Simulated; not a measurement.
# La6P6, a composed functional: a self-consistent calculation at fixed positions

Program: an electronic-structure code (development build), plane waves with its own PAW datasets. The cell is a slab in vacuum. It was generated, and needn't be a real material.

## Input

Lengths are in Å, energies in eV and positions fractional. Keys for the starting density, mixing and convergence are left out.

```yaml
crystal:
  lattice:
    - [4.238958, 0.0, 0.0]
    - [2.129109, 3.657488, 0.0]
    - [0.0, 0.0, 35.99047793]
  atoms:
    - { symbol: La, position: [0.088929, 0.086203, 0.23617358] }
    - { symbol: La, position: [0.431651, 0.405318, 0.33100653] }
    - { symbol: La, position: [0.732603, 0.742747, 0.42720396] }
    - { symbol: La, position: [0.059242, 0.09365, 0.52460216] }
    - { symbol: La, position: [0.42374, 0.443174, 0.62518598] }
    - { symbol: La, position: [0.78998, 0.729381, 0.71825341] }
    - { symbol: P, position: [0.733798, 0.760287, 0.28569513] }
    - { symbol: P, position: [0.052058, 0.085057, 0.38536329] }
    - { symbol: P, position: [0.428714, 0.400247, 0.47772889] }
    - { symbol: P, position: [0.744292, 0.741376, 0.57272555] }
    - { symbol: P, position: [0.094748, 0.093118, 0.66770497] }
    - { symbol: P, position: [0.41635, 0.457889, 0.76382642] }
kpoints:
  mp_grid: { grid: [5, 5, 1], shift: [0.0, 0.5, 0.0] }
magnetization:
  spin_polarized: false
scf:
  occupations: { method: fermi_dirac }
  lower_state_search: "off"
hamiltonian:
  pseudopotentials: { kind: paw }
  xc: { exchange: { slater: 0.33, rpbe: 0.67 }, correlation: pbe }
efield:
  axis: 3
  dipole_correction: true
basis:
  ecutwfc: 420
```

## Result

- Free energy: -41537.9035 eV per cell, -3461.4920 eV per atom (its zero depends on the PAW datasets)
- Energy extrapolated to zero smearing: -41537.7313 eV per cell
- Valence electrons: 96
- k-points at the start of the run: 13
- Spin: not polarised

Electrons near each atom are the smooth valence density's integral over a sphere (radii in Å: La 1.40, P 1.39). The spheres may overlap, only waves up to 11 Å⁻¹ are summed, and the values aren't ionic charges.

| Atom | Electrons |
|---|---|
| La 1 | 8.15 |
| La 2 | 8.19 |
| La 3 | 8.23 |
| La 4 | 8.21 |
| La 5 | 8.22 |
| La 6 | 8.22 |
| P 7 | 4.52 |
| P 8 | 4.53 |
| P 9 | 4.50 |
| P 10 | 4.45 |
| P 11 | 4.55 |
| P 12 | 4.14 |

Long-wave Fourier components of the smooth valence density, as its integral over the cell times exp(-iG·r), in electrons:

| h k l | d, Å | Re | Im |
|---|---|---|---|
| 0 0 1 | 35.990 | -51.0 | -2.46 |
| 0 0 2 | 17.995 | -12.6 | -1.19 |
| 0 0 3 | 11.997 | 13.3 | 1.45 |
| 0 0 4 | 8.998 | 10.4 | 3.30 |
| 0 0 5 | 7.198 | -4.08 | -2.06 |
| 0 0 6 | 5.998 | -7.42 | -2.65 |
| 0 0 7 | 5.141 | -0.78 | 0.50 |
| 0 0 8 | 4.499 | 5.56 | 1.48 |
| 0 0 9 | 3.999 | 2.36 | 7.41 |
| 1 1 0 | 3.672 | 1.74 | -1.39 |
| 1 0 0 | 3.663 | 0.34 | 1.60 |
| 0 1 0 | 3.658 | -1.53 | 0.35 |
| 1 1 1 | 3.653 | -5.30 | -1.57 |
| 1 1 -1 | 3.653 | 3.51 | 2.22 |

This state isn't known to be the ground state.
